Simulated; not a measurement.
# N2Ti2I2, HSE06: a self-consistent calculation at fixed positions

Program: an electronic-structure code (development build), plane waves with its own PAW datasets. The cell is strained, with displaced atoms. It was generated, and needn't be a real material.

## Input

Lengths are in Å, energies in eV and positions fractional. Keys for the starting density, mixing and convergence are left out.

```yaml
crystal:
  lattice:
    - [3.916583, 0.004798, 0.010795]
    - [0.004279, 3.525205, -0.001888]
    - [0.02453, -0.00481, 8.956411]
  atoms:
    - { symbol: "N", position: [0.012554, 0.961096, 0.971526] }
    - { symbol: "N", position: [0.593625, 0.560067, 0.01932] }
    - { symbol: Ti, position: [0.008318, 0.487243, 0.084323], spin: 1.0 }
    - { symbol: Ti, position: [0.538074, 0.024579, 0.899059], spin: 1.0 }
    - { symbol: I, position: [0.978785, 0.029035, 0.302948] }
    - { symbol: I, position: [0.521759, 0.478653, 0.702249] }
kpoints:
  mp_grid: { grid: [3, 3, 1], shift: [0, 0, 0] }
magnetization:
  spin_polarized: true
scf:
  occupations: { method: fermi_dirac }
hamiltonian:
  pseudopotentials: { kind: paw }
  xc: hse06
basis:
  ecutwfc: 420
```

## Result

The hybrid ran on the mesh above. Its free energy and density were then corrected to a 5×5×2 mesh, by adding the change that a PBE run showed between the two meshes.

- Free energy: -20805.7383 eV per cell, -3467.6231 eV per atom (its zero depends on the PAW datasets)
- Valence electrons: 68
- k-points at the start of the run: 5
- Spin: collinear, with every site's spin moment under 0.01 μB

Electrons near each atom are the smooth valence density's integral over a sphere (radii in Å: N 1.02, Ti 1.40, I 1.40). The spheres may overlap, only waves up to 11 Å⁻¹ are summed, and the values aren't ionic charges.

| Atom | Electrons |
|---|---|
| N 1 | 5.01 |
| N 2 | 5.10 |
| Ti 3 | 11.86 |
| Ti 4 | 11.57 |
| I 5 | 15.26 |
| I 6 | 15.35 |

Long-wave Fourier components of the smooth valence density, as its integral over the cell times exp(-iG·r), in electrons:

| h k l | d, Å | Re | Im |
|---|---|---|---|
| 0 0 1 | 8.956 | 18.2 | 1.35 |
| 0 0 2 | 4.478 | -5.79 | 1.98 |
| 1 0 0 | 3.917 | 0.95 | 6.87 |
| 1 0 1 | 3.596 | -0.15 | -27.5 |
| 1 0 -1 | 3.581 | 2.00 | 31.6 |
| 0 1 0 | 3.525 | 0.02 | -3.18 |
| 0 1 -1 | 3.281 | -0.61 | 12.9 |
| 0 1 1 | 3.279 | -0.77 | -9.24 |
| 0 0 3 | 2.985 | 20.1 | -0.66 |
| 1 0 2 | 2.956 | 0.87 | 0.51 |
| 1 0 -2 | 2.940 | 3.64 | -0.97 |
| 0 1 -2 | 2.771 | -1.76 | -21.3 |
| 0 1 2 | 2.768 | 0.00 | 28.8 |
| 1 1 0 | 2.623 | 10.4 | -0.26 |

This state isn't known to be the ground state. A hybrid can settle in a wrong state on a partly filled d or f shell, so these values are doubtful.
